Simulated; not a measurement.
# NbO6Cr2Tb, r2SCAN: a self-consistent calculation at fixed positions

Program: an electronic-structure code (development build), plane waves with its own PAW datasets. The cell is a known structure type with other elements put in, at an estimated volume. It was generated, and needn't be a real material.

## Input

Lengths are in Å, energies in eV and positions fractional. Keys for the starting density, mixing and convergence are left out.

```yaml
crystal:
  lattice:
    - [0.0, 5.346411, 0.0]
    - [5.346411, 0.0, 0.0]
    - [2.673206, 2.673206, -3.788832]
  atoms:
    - { symbol: Nb, position: [0.5, 0.5, 0.0] }
    - { symbol: O, position: [0.292, 0.242, 0.0] }
    - { symbol: O, position: [0.242, 0.708, 0.0] }
    - { symbol: O, position: [0.708, 0.758, 0.0] }
    - { symbol: O, position: [0.758, 0.292, 0.0] }
    - { symbol: Cr, position: [0.75, 0.25, 0.5] }
    - { symbol: Cr, position: [0.25, 0.75, 0.5] }
    - { symbol: O, position: [0.271, 0.271, 0.458] }
    - { symbol: O, position: [0.729, 0.729, 0.542] }
    - { symbol: Tb, position: [0.0, 0.0, 0.0] }
kpoints:
  mp_grid: { grid: [4, 4, 5], shift: [0.5, 0.5, 0.0] }
magnetization:
  spin_polarized: false
scf:
  occupations: { method: fermi_dirac }
  lower_state_search: standard
hamiltonian:
  pseudopotentials: { kind: paw }
  xc: r2scan
basis:
  ecutwfc: 500
```

## Result

- Free energy: -24682.4101 eV per cell, -2468.2410 eV per atom (its zero depends on the PAW datasets)
- Energy extrapolated to zero smearing: -24682.2760 eV per cell
- Valence electrons: 96
- k-points at the start of the run: 40
- Spin: not polarised

Electrons near each atom are the smooth valence density's integral over a sphere (radii in Å: Nb 1.40, O 0.95, Cr 1.40, Tb 1.40). The spheres may overlap, only waves up to 11 Å⁻¹ are summed, and the values aren't ionic charges.

| Atom | Electrons |
|---|---|
| Nb 1 | 15.02 |
| O 2 | 5.96 |
| O 3 | 5.96 |
| O 4 | 5.96 |
| O 5 | 5.96 |
| Cr 6 | 12.59 |
| Cr 7 | 12.59 |
| O 8 | 5.98 |
| O 9 | 5.98 |
| Tb 10 | 17.94 |

Long-wave Fourier components of the smooth valence density, as its integral over the cell times exp(-iG·r), in electrons:

| h k l | d, Å | Re | Im |
|---|---|---|---|
| 0 1 0 | 4.369 | 1.83 | 0.00 |
| 0 1 1 | 4.369 | 1.83 | 0.00 |
| 1 0 0 | 4.369 | 1.81 | 0.00 |
| 1 0 1 | 4.369 | 1.83 | 0.00 |
| 0 0 1 | 3.789 | 11.3 | 0.00 |
| 1 1 1 | 3.780 | 10.7 | 0.00 |
| 1 -1 0 | 3.780 | 10.7 | 0.00 |
| 1 1 0 | 2.676 | 25.4 | 0.00 |
| 1 1 2 | 2.676 | 25.4 | 0.00 |
| 1 -1 1 | 2.676 | 25.4 | 0.00 |
| 1 -1 -1 | 2.676 | 25.4 | 0.00 |
| 0 2 1 | 2.673 | 26.5 | 0.00 |
| 2 0 1 | 2.673 | 26.5 | 0.00 |
| 0 1 2 | 2.284 | 5.53 | 0.00 |

This state isn't known to be the ground state.
